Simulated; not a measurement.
# Cs2Fe4Sb3Hg, PBE: a self-consistent calculation at fixed positions

Program: an electronic-structure code (development build), plane waves with its own PAW datasets. The cell is a crystal's, with a point defect. It was generated, and needn't be a real material.

## Input

Lengths are in Å, energies in eV and positions fractional. Keys for the starting density, mixing and convergence are left out.

```yaml
crystal:
  lattice:
    - [-2.053609, 2.052706, 7.466121]
    - [4.100047, -0.002128, -0.001385]
    - [-0.004255, 8.202866, 0.001017]
  atoms:
    - { symbol: Cs, position: [0.000573, 0.014628, 0.002974] }
    - { symbol: Cs, position: [0.992665, 0.979188, 0.488726] }
    - { symbol: Fe, position: [0.492886, 0.248134, 0.640823] }
    - { symbol: Fe, position: [0.499986, 0.236262, 0.124533] }
    - { symbol: Fe, position: [0.509141, 0.744366, 0.869324] }
    - { symbol: Fe, position: [0.515869, 0.775387, 0.370615] }
    - { symbol: Sb, position: [0.740355, 0.350308, 0.317514] }
    - { symbol: Hg, position: [0.7396, 0.386256, 0.830264] }
    - { symbol: Sb, position: [0.249603, 0.642559, 0.179956] }
    - { symbol: Sb, position: [0.256054, 0.608906, 0.674415] }
kpoints:
  mp_grid: { grid: [3, 5, 3], shift: [0.5, 0.5, 0.0] }
magnetization:
  spin_polarized: false
scf:
  occupations: { method: fermi_dirac }
  lower_state_search: "off"
hamiltonian:
  pseudopotentials: { kind: paw }
  xc: pbe
basis:
  ecutwfc: 420
```

## Result

- Free energy: -62524.6276 eV per cell, -6252.4628 eV per atom (its zero depends on the PAW datasets)
- Energy extrapolated to zero smearing: -62524.2933 eV per cell
- Valence electrons: 147
- k-points at the start of the run: 23
- Spin: not polarised

Electrons near each atom are the smooth valence density's integral over a sphere (radii in Å: Cs 1.40, Fe 1.40, Sb 1.40, Hg 1.40). The spheres may overlap, only waves up to 11 Å⁻¹ are summed, and the values aren't ionic charges.

| Atom | Electrons |
|---|---|
| Cs 1 | 6.76 |
| Cs 2 | 6.76 |
| Fe 3 | 15.31 |
| Fe 4 | 15.33 |
| Fe 5 | 15.31 |
| Fe 6 | 15.37 |
| Sb 7 | 13.20 |
| Hg 8 | 18.68 |
| Sb 9 | 13.12 |
| Sb 10 | 13.13 |

Long-wave Fourier components of the smooth valence density, as its integral over the cell times exp(-iG·r), in electrons:

| h k l | d, Å | Re | Im |
|---|---|---|---|
| 0 0 1 | 7.909 | 3.96 | 3.98 |
| 1 0 0 | 7.465 | -48.0 | 6.76 |
| 1 0 1 | 6.331 | -3.93 | 0.78 |
| 1 0 -1 | 4.827 | 1.81 | 5.35 |
| 1 0 2 | 3.955 | -26.0 | -2.46 |
| 0 0 2 | 3.955 | -23.3 | 4.44 |
| 1 -1 0 | 3.954 | -23.4 | -3.55 |
| 0 1 0 | 3.953 | -20.7 | -3.29 |
| 2 0 1 | 3.785 | -3.27 | -3.59 |
| 2 0 0 | 3.733 | 13.3 | -4.83 |
| 1 -1 1 | 3.642 | 2.14 | -0.64 |
| 0 1 1 | 3.638 | 0.08 | -10.6 |
| 0 1 -1 | 3.442 | -5.56 | 5.43 |
| 1 -1 -1 | 3.441 | -4.50 | -7.48 |

This state isn't known to be the ground state.
